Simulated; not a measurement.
# Cl6LiSn, PBE0: a self-consistent calculation at fixed positions

Program: an electronic-structure code (development build), plane waves with its own PAW datasets. The cell is a known structure type with other elements put in, then strained and with its atoms displaced. It was generated, and needn't be a real material.

## Input

Lengths are in Å, energies in eV and positions fractional. Keys for the starting density, mixing and convergence are left out.

```yaml
crystal:
  lattice:
    - [6.530422, -0.159873, -0.165772]
    - [-3.403665, 5.874847, 0.163408]
    - [-3.458817, 2.094278, 5.976354]
  atoms:
    - { symbol: Cl, position: [0.440806, 0.984316, 0.258018] }
    - { symbol: Cl, position: [0.018508, 0.177692, 0.237063] }
    - { symbol: Cl, position: [0.844083, 0.597455, 0.271432] }
    - { symbol: Cl, position: [0.567961, 0.037355, 0.737619] }
    - { symbol: Cl, position: [0.998505, 0.835387, 0.764392] }
    - { symbol: Cl, position: [0.186319, 0.420838, 0.749342] }
    - { symbol: Li, position: [0.508119, 0.51775, 0.518893] }
    - { symbol: Sn, position: [0.039569, 0.030568, 0.022423] }
kpoints:
  mp_grid: { grid: [2, 2, 2], shift: [0, 0, 0] }
magnetization:
  spin_polarized: false
scf:
  occupations: { method: fermi_dirac }
hamiltonian:
  pseudopotentials: { kind: paw }
  xc: pbe0
basis:
  ecutwfc: 420
```

## Result

The hybrid ran on the mesh above. Its free energy and density were then corrected to a 4×4×3 mesh, by adding the change that a PBE run showed between the two meshes.

- Free energy: -12720.1843 eV per cell, -1590.0230 eV per atom (its zero depends on the PAW datasets)
- Valence electrons: 59
- k-points at the start of the run: 8
- Spin: not polarised

Electrons near each atom are the smooth valence density's integral over a sphere (radii in Å: Cl 1.28, Li 1.40, Sn 1.40). The spheres may overlap, only waves up to 11 Å⁻¹ are summed, and the values aren't ionic charges.

| Atom | Electrons |
|---|---|
| Cl 1 | 6.21 |
| Cl 2 | 6.24 |
| Cl 3 | 6.13 |
| Cl 4 | 6.06 |
| Cl 5 | 6.08 |
| Cl 6 | 6.19 |
| Li 7 | 2.14 |
| Sn 8 | 12.16 |

Long-wave Fourier components of the smooth valence density, as its integral over the cell times exp(-iG·r), in electrons:

| h k l | d, Å | Re | Im |
|---|---|---|---|
| 0 0 1 | 5.859 | 8.68 | -1.37 |
| 1 -1 -1 | 5.603 | 14.7 | 1.04 |
| 0 1 0 | 5.456 | 15.8 | -2.33 |
| 1 0 0 | 5.264 | 14.7 | -3.45 |
| 0 1 1 | 4.893 | 10.5 | -4.47 |
| 1 0 -1 | 4.768 | 9.29 | -0.97 |
| 1 -1 0 | 4.718 | 8.54 | -1.01 |
| 1 -1 -2 | 3.603 | 11.2 | 2.56 |
| 0 1 -1 | 3.457 | 12.4 | -0.53 |
| 1 0 1 | 3.401 | 14.2 | -4.75 |
| 1 -2 -1 | 3.392 | -2.42 | 2.22 |
| 2 -1 -1 | 3.259 | 2.02 | -0.99 |
| 1 1 0 | 3.254 | -0.44 | -2.65 |
| 0 1 2 | 3.040 | -0.67 | -3.62 |

This state isn't known to be the ground state.
